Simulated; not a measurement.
# Cl4Be2, revPBE: a self-consistent calculation at fixed positions

Program: an electronic-structure code (development build), plane waves with its own PAW datasets. The cell matches entry 1526848 of the Crystallography Open Database, at 1.045 times its volume per atom.

## Input

Lengths are in Å, energies in eV and positions fractional. Keys for the starting density, mixing and convergence are left out.

```yaml
crystal:
  lattice:
    - [0.0, 0.0, 5.304378]
    - [5.363236, 0.0, 0.0]
    - [2.681618, 4.976089, -2.652189]
  atoms:
    - { symbol: Cl, position: [0.11171, 0.09529, 0.22342] }
    - { symbol: Cl, position: [0.88829, 0.90471, 0.77658] }
    - { symbol: Cl, position: [0.38829, 0.31871, 0.77658] }
    - { symbol: Cl, position: [0.61171, 0.68129, 0.22342] }
    - { symbol: Be, position: [0.25, 0.0, 0.0] }
    - { symbol: Be, position: [0.75, 0.0, 0.0] }
kpoints:
  mp_grid: { grid: [4, 4, 4], shift: [0.0, 0.0, 0.5] }
magnetization:
  spin_polarized: false
scf:
  occupations: { method: fermi_dirac, width: 0.0193 }
  lower_state_search: "off"
hamiltonian:
  pseudopotentials: { kind: paw }
  xc: revpbe
basis:
  ecutwfc: 420
```

## Result

- Free energy: -4524.2823 eV per cell, -754.0470 eV per atom (its zero depends on the PAW datasets)
- Energy extrapolated to zero smearing: -4524.2823 eV per cell
- Valence electrons: 32
- k-points at the start of the run: 17
- Spin: not polarised

Electrons near each atom are the smooth valence density's integral over a sphere (radii in Å: Cl 1.28, Be 1.31). The spheres may overlap, only waves up to 11 Å⁻¹ are summed, and the values aren't ionic charges.

| Atom | Electrons |
|---|---|
| Cl 1 | 6.31 |
| Cl 2 | 6.31 |
| Cl 3 | 6.31 |
| Cl 4 | 6.31 |
| Be 5 | 2.45 |
| Be 6 | 2.45 |

Long-wave Fourier components of the smooth valence density, as its integral over the cell times exp(-iG·r), in electrons:

| h k l | d, Å | Re | Im |
|---|---|---|---|
| 0 0 1 | 4.976 | 5.97 | 0.00 |
| 0 1 0 | 4.721 | 6.48 | 0.00 |
| 0 1 1 | 4.721 | 6.48 | 0.00 |
| 1 1 -1 | 3.006 | 13.4 | 0.00 |
| 1 -1 0 | 3.006 | 13.4 | 0.00 |
| 1 1 1 | 3.006 | -13.4 | 0.00 |
| 1 -1 -2 | 3.006 | -13.4 | 0.00 |
| 0 1 -1 | 2.821 | -1.03 | 0.00 |
| 0 1 2 | 2.821 | -1.03 | 0.00 |
| 0 2 1 | 2.682 | -9.11 | 0.00 |
| 2 0 -1 | 2.652 | 11.0 | 0.00 |
| 0 0 2 | 2.488 | -8.86 | 0.00 |
| 0 2 0 | 2.361 | -0.99 | 0.00 |
| 0 2 2 | 2.361 | -0.99 | 0.00 |

This state isn't known to be the ground state.
